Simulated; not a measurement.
# RuSe2, PBE +U with spin-orbit coupling: a self-consistent calculation at fixed positions

Program: an electronic-structure code (development build), plane waves with its own PAW datasets. The cell is a known structure type with other elements put in, at an estimated volume. It was generated, and needn't be a real material.

## Input

Lengths are in Å, energies in eV and positions fractional. Keys for the starting density, mixing and convergence are left out.

```yaml
crystal:
  lattice:
    - [1.829385, 3.168587, 0.0]
    - [-1.829385, 3.168587, 0.0]
    - [0.0, 0.0, 5.203153]
  atoms:
    - { symbol: Ru, position: [0.0, 0.0, 0.0], spin: 2, spin_axis: [0.5, 0.86603, 0.0] }
    - { symbol: Se, position: [0.3333, 0.3334, 0.25] }
    - { symbol: Se, position: [0.6667, 0.6666, 0.75] }
kpoints:
  mp_grid: { grid: [6, 6, 4], shift: [0.0, 0.0, 0.5] }
magnetization:
  noncollinear: true
  spin_orbit: true
scf:
  occupations: { method: methfessel_paxton, width: 0.011 }
hamiltonian:
  pseudopotentials: { kind: paw_fr }
  xc: pbe
  hubbard:
    projectors: all-electron-ortho-atomic
    sites: [{ species: Ru, l: d, u_eff: 2.62 }]
basis:
  ecutwfc: 420
```

## Result

- Free energy: -16816.8864 eV per cell, -5605.6288 eV per atom (its zero depends on the PAW datasets)
- Energy extrapolated to zero smearing: -16816.8864 eV per cell
- Valence electrons: 48
- k-points at the start of the run: 72
- Spin: spinor wavefunctions
- Total spin moment of the cell: about (0.0, -0.1, -0.1) μB

Electrons near each atom are the smooth valence density's integral over a sphere (radii in Å: Ru 1.40, Se 1.40). The spheres may overlap, only waves up to 11 Å⁻¹ are summed, and the values aren't ionic charges. The spin moments are the program's own, under a smooth weight round each atom that overlaps its neighbours', so an atom can show some of a neighbour's spin and they needn't add up to the total.

| Atom | Electrons | Spin moment (x, y, z), μB |
|---|---|---|
| Ru 1 | 15.34 | -0.01, -0.10, -0.10 |
| Se 2 | 15.04 | 0.00, -0.01, -0.01 |
| Se 3 | 15.04 | 0.00, -0.01, -0.01 |

Eigenvalues of the Hubbard occupation matrices (spin and orbital together):

- Ru 1 4d: 0.36 0.56 0.56 0.57 0.58 0.90 0.91 0.93 0.94 0.95

Long-wave Fourier components of the smooth valence density, as the integral over the cell of the density times exp(-iG·r), in electrons:

| h k l | d, Å | Re | Im |
|---|---|---|---|
| 0 0 1 | 5.203 | 13.3 | 0.00 |
| 0 1 0 | 3.169 | -1.06 | 0.00 |
| 1 0 0 | 3.169 | -1.05 | 0.00 |
| 1 1 0 | 3.169 | -1.05 | 0.00 |
| 0 1 1 | 2.706 | -8.78 | 0.00 |
| 0 1 -1 | 2.706 | 26.2 | 0.00 |
| 1 0 1 | 2.706 | -8.78 | 0.00 |
| 1 0 -1 | 2.706 | 26.2 | 0.00 |
| 1 1 1 | 2.706 | 26.2 | 0.00 |
| 1 1 -1 | 2.706 | -8.77 | 0.00 |
| 0 0 2 | 2.602 | -11.3 | 0.00 |
| 0 1 2 | 2.011 | 13.6 | 0.00 |
| 0 1 -2 | 2.011 | 13.6 | 0.00 |
| 1 0 2 | 2.011 | 13.6 | 0.00 |

This state isn't known to be the ground state.
